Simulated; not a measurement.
# CuCd2, HSE06: a self-consistent calculation at fixed positions

Program: an electronic-structure code (development build), plane waves with its own PAW datasets. The cell is a known structure type with other elements put in, then strained and with its atoms displaced. It was generated, and needn't be a real material.

## Input

Lengths are in Å, energies in eV and positions fractional. Keys for the starting density, mixing and convergence are left out.

```yaml
crystal:
  lattice:
    - [-0.023909, 3.185791, 3.157507]
    - [3.129527, 0.008021, 3.125577]
    - [3.145802, 3.170137, -0.008255]
  atoms:
    - { symbol: Cu, position: [0.051003, 0.958911, 0.018737], spin: 1.0 }
    - { symbol: Cd, position: [0.314577, 0.242271, 0.198107] }
    - { symbol: Cd, position: [0.62854, 0.836772, 0.7001] }
kpoints:
  mp_grid: { grid: [3, 3, 3], shift: [0, 0, 0] }
magnetization:
  spin_polarized: true
scf:
  occupations: { method: fermi_dirac }
hamiltonian:
  pseudopotentials: { kind: paw }
  xc: hse06
basis:
  ecutwfc: 420
```

## Result

The hybrid ran on the mesh above. Its free energy and density were then corrected to a 5×5×5 mesh, by adding the change that a PBE run showed between the two meshes.

- Free energy: -23138.9067 eV per cell, -7712.9689 eV per atom (its zero depends on the PAW datasets)
- Valence electrons: 59
- k-points at the start of the run: 14
- Spin: collinear, with every site's spin moment under 0.01 μB

Electrons near each atom are the smooth valence density's integral over a sphere (radii in Å: Cu 1.40, Cd 1.40). The spheres may overlap, only waves up to 11 Å⁻¹ are summed, and the values aren't ionic charges.

| Atom | Electrons |
|---|---|
| Cu 1 | 18.82 |
| Cd 2 | 18.85 |
| Cd 3 | 19.00 |

Long-wave Fourier components of the smooth valence density, as its integral over the cell times exp(-iG·r), in electrons:

| h k l | d, Å | Re | Im |
|---|---|---|---|
| 1 0 0 | 3.672 | -1.49 | -8.01 |
| 0 0 1 | 3.648 | 15.8 | -1.83 |
| 1 1 1 | 3.635 | 23.6 | -0.78 |
| 0 1 0 | 3.623 | 23.7 | 1.89 |
| 1 0 1 | 3.174 | -6.89 | -17.6 |
| 0 1 1 | 3.149 | -11.6 | 0.21 |
| 1 1 0 | 3.145 | -11.6 | 0.91 |
| 2 1 1 | 2.243 | 23.2 | -0.32 |
| 1 0 -1 | 2.240 | 29.4 | -4.98 |
| 1 -1 0 | 2.238 | 22.5 | -1.28 |
| 1 1 2 | 2.233 | 28.8 | 7.23 |
| 0 1 -1 | 2.226 | 28.4 | -6.22 |
| 1 2 1 | 2.212 | 33.1 | 1.00 |
| 2 0 1 | 1.918 | 20.6 | 2.47 |

This state isn't known to be the ground state.
